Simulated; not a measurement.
# N2CLi2, PBE: a self-consistent calculation at fixed positions

Program: an electronic-structure code (development build), plane waves with its own PAW datasets. The cell is a slab in vacuum. It was generated, and needn't be a real material.

## Input

Lengths are in Å, energies in eV and positions fractional. Keys for the starting density, mixing and convergence are left out.

```yaml
crystal:
  lattice:
    - [7.367113, 0.0, 0.0]
    - [0.904997, 3.529111, 0.0]
    - [0.0, 0.0, 12.858363]
  atoms:
    - { symbol: "N", position: [0.358607, 0.369695, 0.177541] }
    - { symbol: "N", position: [0.947992, 0.032702, 0.14198] }
    - { symbol: C, position: [0.859047, 0.06855, 0.052106] }
    - { symbol: Li, position: [0.474543, 0.267078, 0.016898] }
    - { symbol: Li, position: [0.268243, 0.877056, 0.121178] }
kpoints:
  mp_grid: { grid: [3, 5, 1], shift: [0.0, 0.5, 0.0] }
magnetization:
  spin_polarized: false
scf:
  occupations: { method: fermi_dirac }
  lower_state_search: "off"
hamiltonian:
  pseudopotentials: { kind: paw }
  xc: pbe
basis:
  ecutwfc: 420
```

## Result

- Free energy: -1421.4495 eV per cell, -284.2899 eV per atom (its zero depends on the PAW datasets)
- Energy extrapolated to zero smearing: -1421.3341 eV per cell
- Valence electrons: 20
- k-points at the start of the run: 8
- Spin: not polarised

Electrons near each atom are the smooth valence density's integral over a sphere (radii in Å: N 1.02, C 1.06, Li 1.40). The spheres may overlap, only waves up to 11 Å⁻¹ are summed, and the values aren't ionic charges.

| Atom | Electrons |
|---|---|
| N 1 | 4.27 |
| N 2 | 4.88 |
| C 3 | 3.92 |
| Li 4 | 2.39 |
| Li 5 | 2.93 |

Long-wave Fourier components of the smooth valence density, as its integral over the cell times exp(-iG·r), in electrons:

| h k l | d, Å | Re | Im |
|---|---|---|---|
| 0 0 1 | 12.858 | 13.7 | -12.0 |
| 1 0 0 | 7.136 | 1.25 | -2.10 |
| 0 0 2 | 6.429 | 1.36 | -13.5 |
| 1 0 1 | 6.240 | -1.81 | -1.03 |
| 1 0 -1 | 6.240 | 4.17 | 0.91 |
| 1 0 2 | 4.777 | -1.86 | 1.21 |
| 1 0 -2 | 4.777 | 2.58 | 5.58 |
| 0 0 3 | 4.286 | -5.45 | -5.92 |
| 1 0 3 | 3.674 | -0.46 | 1.59 |
| 1 0 -3 | 3.674 | -2.66 | 6.64 |
| 2 0 0 | 3.568 | 1.49 | 9.72 |
| 1 1 0 | 3.531 | 6.68 | 5.71 |
| 0 1 0 | 3.529 | 4.69 | -5.14 |
| 2 0 1 | 3.438 | 7.54 | 5.97 |

This state isn't known to be the ground state.
